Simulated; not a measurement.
# Ge2O10Li2Ta2, r2SCAN: a self-consistent calculation at fixed positions

Program: an electronic-structure code (development build), plane waves with its own PAW datasets. The cell matches entry 1535358 of the Crystallography Open Database, at 1.023 times its volume per atom.

## Input

Lengths are in Å, energies in eV and positions fractional. Keys for the starting density, mixing and convergence are left out.

```yaml
crystal:
  lattice:
    - [3.823661, 4.096239, 0.0]
    - [3.823661, -4.096239, 0.0]
    - [3.73177, 0.0, -6.58247]
  atoms:
    - { symbol: Ge, position: [0.3603, 0.6397, 0.75] }
    - { symbol: Ge, position: [0.6397, 0.3603, 0.25] }
    - { symbol: O, position: [0.7018, 0.6972, 0.6474] }
    - { symbol: O, position: [0.3028, 0.2982, 0.8526] }
    - { symbol: O, position: [0.2982, 0.3028, 0.3526] }
    - { symbol: O, position: [0.6972, 0.7018, 0.1474] }
    - { symbol: O, position: [0.2398, 0.7666, 0.9359] }
    - { symbol: O, position: [0.2334, 0.7602, 0.5641] }
    - { symbol: O, position: [0.7602, 0.2334, 0.0641] }
    - { symbol: O, position: [0.7666, 0.2398, 0.4359] }
    - { symbol: O, position: [0.0688, 0.9312, 0.25] }
    - { symbol: O, position: [0.9312, 0.0688, 0.75] }
    - { symbol: Li, position: [0.292, 0.708, 0.25] }
    - { symbol: Li, position: [0.708, 0.292, 0.75] }
    - { symbol: Ta, position: [0.0, 0.0, 0.0] }
    - { symbol: Ta, position: [0.0, 0.0, 0.5] }
kpoints:
  mp_grid: { grid: [4, 4, 3], shift: [0.5, 0.5, 0.0] }
magnetization:
  spin_polarized: false
scf:
  occupations: { method: methfessel_paxton, width: 0.1604 }
  lower_state_search: "off"
hamiltonian:
  pseudopotentials: { kind: paw }
  xc: r2scan
basis:
  ecutwfc: 500
```

## Result

- Free energy: -34604.5881 eV per cell, -2162.7868 eV per atom (its zero depends on the PAW datasets)
- Energy extrapolated to zero smearing: -34604.5881 eV per cell
- Valence electrons: 120
- k-points at the start of the run: 16
- Spin: not polarised

Electrons near each atom are the smooth valence density's integral over a sphere (radii in Å: Ge 1.40, O 0.95, Li 1.40, Ta 1.40). The spheres may overlap, only waves up to 11 Å⁻¹ are summed, and the values aren't ionic charges.

| Atom | Electrons |
|---|---|
| Ge 1 | 14.92 |
| Ge 2 | 14.92 |
| O 3 | 5.83 |
| O 4 | 5.83 |
| O 5 | 5.83 |
| O 6 | 5.83 |
| O 7 | 5.83 |
| O 8 | 5.83 |
| O 9 | 5.83 |
| O 10 | 5.83 |
| O 11 | 5.86 |
| O 12 | 5.86 |
| Li 13 | 3.20 |
| Li 14 | 3.20 |
| Ta 15 | 11.68 |
| Ta 16 | 11.68 |

Long-wave Fourier components of the smooth valence density, as its integral over the cell times exp(-iG·r), in electrons:

| h k l | d, Å | Re | Im |
|---|---|---|---|
| 0 1 0 | 5.164 | 8.12 | 0.00 |
| 1 0 0 | 5.164 | 8.12 | 0.00 |
| 0 1 1 | 5.127 | -16.8 | 0.00 |
| 1 0 1 | 5.127 | 16.8 | 0.00 |
| 1 -1 0 | 4.096 | 16.3 | 0.00 |
| 1 -1 1 | 3.478 | -23.7 | 0.00 |
| 1 -1 -1 | 3.478 | 23.7 | 0.00 |
| 0 1 -1 | 3.469 | 15.7 | 0.00 |
| 1 0 -1 | 3.469 | -15.7 | 0.00 |
| 0 1 2 | 3.435 | 40.1 | 0.00 |
| 1 0 2 | 3.435 | 40.1 | 0.00 |
| 1 1 0 | 3.326 | 51.1 | 0.00 |
| 0 0 2 | 3.291 | -11.4 | 0.00 |
| 1 1 2 | 3.286 | -12.1 | 0.00 |

This state isn't known to be the ground state.
